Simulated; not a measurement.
# K2Cd, PBE: a self-consistent calculation at fixed positions

Program: an electronic-structure code (development build), plane waves with its own PAW datasets. The cell is a known structure type with other elements put in, at an estimated volume. It was generated, and needn't be a real material.

## Input

Lengths are in Å, energies in eV and positions fractional. Keys for the starting density, mixing and convergence are left out.

```yaml
crystal:
  lattice:
    - [0.0, 4.12005, 0.0]
    - [4.12005, 0.0, 0.0]
    - [2.060025, 2.060025, -7.450424]
  atoms:
    - { symbol: K, position: [0.37, 0.37, 0.26] }
    - { symbol: K, position: [0.63, 0.63, 0.74] }
    - { symbol: Cd, position: [0.0, 0.0, 0.0] }
kpoints:
  mp_grid: { grid: [5, 5, 3], shift: [0.0, 0.0, 0.0] }
magnetization:
  spin_polarized: false
scf:
  occupations: { method: fermi_dirac }
  lower_state_search: "off"
hamiltonian:
  pseudopotentials: { kind: paw }
  xc: pbe
basis:
  ecutwfc: 420
```

## Result

- Free energy: -11329.9106 eV per cell, -3776.6369 eV per atom (its zero depends on the PAW datasets)
- Energy extrapolated to zero smearing: -11329.8796 eV per cell
- Valence electrons: 38
- k-points at the start of the run: 24
- Spin: not polarised

Electrons near each atom are the smooth valence density's integral over a sphere (radii in Å: K 1.40, Cd 1.40). The spheres may overlap, only waves up to 11 Å⁻¹ are summed, and the values aren't ionic charges.

| Atom | Electrons |
|---|---|
| K 1 | 7.85 |
| K 2 | 7.85 |
| Cd 3 | 18.68 |

Long-wave Fourier components of the smooth valence density, as its integral over the cell times exp(-iG·r), in electrons:

| h k l | d, Å | Re | Im |
|---|---|---|---|
| 0 0 1 | 7.450 | 17.7 | 0.00 |
| 0 1 0 | 3.971 | 7.27 | 0.00 |
| 0 1 1 | 3.971 | 7.27 | 0.00 |
| 1 0 0 | 3.971 | 7.27 | 0.00 |
| 1 0 1 | 3.971 | 7.27 | 0.00 |
| 0 0 2 | 3.725 | 3.50 | 0.00 |
| 0 1 2 | 3.171 | 22.1 | 0.00 |
| 0 1 -1 | 3.171 | 22.1 | 0.00 |
| 1 0 2 | 3.171 | 22.1 | 0.00 |
| 1 0 -1 | 3.171 | 22.1 | 0.00 |
| 1 1 1 | 2.913 | 23.0 | 0.00 |
| 1 -1 0 | 2.913 | 23.0 | 0.00 |
| 1 1 0 | 2.713 | 11.9 | 0.00 |
| 1 1 2 | 2.713 | 11.9 | 0.00 |

This state isn't known to be the ground state.
